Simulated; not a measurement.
# Ti2HgS4, r2SCAN: a self-consistent calculation at fixed positions

Program: an electronic-structure code (development build), plane waves with its own PAW datasets. The cell is a known structure type with other elements put in, at an estimated volume. It was generated, and needn't be a real material.

## Input

Lengths are in Å, energies in eV and positions fractional. Keys for the starting density, mixing and convergence are left out.

```yaml
crystal:
  lattice:
    - [0.0, 5.551718, 0.0]
    - [5.551718, 0.0, 0.0]
    - [2.775859, 2.775859, -5.189561]
  atoms:
    - { symbol: Ti, position: [0.5, 0.5, 0.0] }
    - { symbol: Hg, position: [0.0, 0.0, 0.0] }
    - { symbol: Ti, position: [0.75, 0.25, 0.5] }
    - { symbol: S, position: [0.397, 0.417, 0.726] }
    - { symbol: S, position: [0.583, 0.123, 0.274] }
    - { symbol: S, position: [0.877, 0.857, 0.726] }
    - { symbol: S, position: [0.143, 0.603, 0.274] }
kpoints:
  mp_grid: { grid: [4, 4, 4], shift: [0.0, 0.0, 0.0] }
magnetization:
  spin_polarized: false
scf:
  occupations: { method: fermi_dirac }
  lower_state_search: "off"
hamiltonian:
  pseudopotentials: { kind: paw }
  xc: r2scan
basis:
  ecutwfc: 500
```

## Result

- Free energy: -22466.3227 eV per cell, -3209.4747 eV per atom (its zero depends on the PAW datasets)
- Energy extrapolated to zero smearing: -22466.2078 eV per cell
- Valence electrons: 68
- k-points at the start of the run: 14
- Spin: not polarised

Electrons near each atom are the smooth valence density's integral over a sphere (radii in Å: Ti 1.40, Hg 1.40, S 1.32). The spheres may overlap, only waves up to 11 Å⁻¹ are summed, and the values aren't ionic charges.

| Atom | Electrons |
|---|---|
| Ti 1 | 11.14 |
| Hg 2 | 18.61 |
| Ti 3 | 10.95 |
| S 4 | 5.44 |
| S 5 | 5.44 |
| S 6 | 5.44 |
| S 7 | 5.44 |

Long-wave Fourier components of the smooth valence density, as its integral over the cell times exp(-iG·r), in electrons:

| h k l | d, Å | Re | Im |
|---|---|---|---|
| 0 0 1 | 5.190 | 14.0 | 0.00 |
| 0 1 0 | 4.895 | 5.41 | -8.67 |
| 0 1 1 | 4.895 | 5.41 | 8.67 |
| 1 0 0 | 4.895 | 5.41 | 8.67 |
| 1 0 1 | 4.895 | 5.41 | -8.67 |
| 1 1 1 | 3.926 | 15.1 | 0.00 |
| 1 -1 0 | 3.926 | 15.1 | 0.00 |
| 1 1 0 | 3.131 | 27.8 | 11.1 |
| 1 1 2 | 3.131 | 27.8 | -11.1 |
| 1 -1 1 | 3.131 | 27.8 | 11.1 |
| 1 -1 -1 | 3.131 | 27.8 | -11.1 |
| 0 1 2 | 2.936 | 6.27 | -7.40 |
| 0 1 -1 | 2.936 | 6.27 | 7.40 |
| 1 0 2 | 2.936 | 6.27 | 7.40 |

This state isn't known to be the ground state.
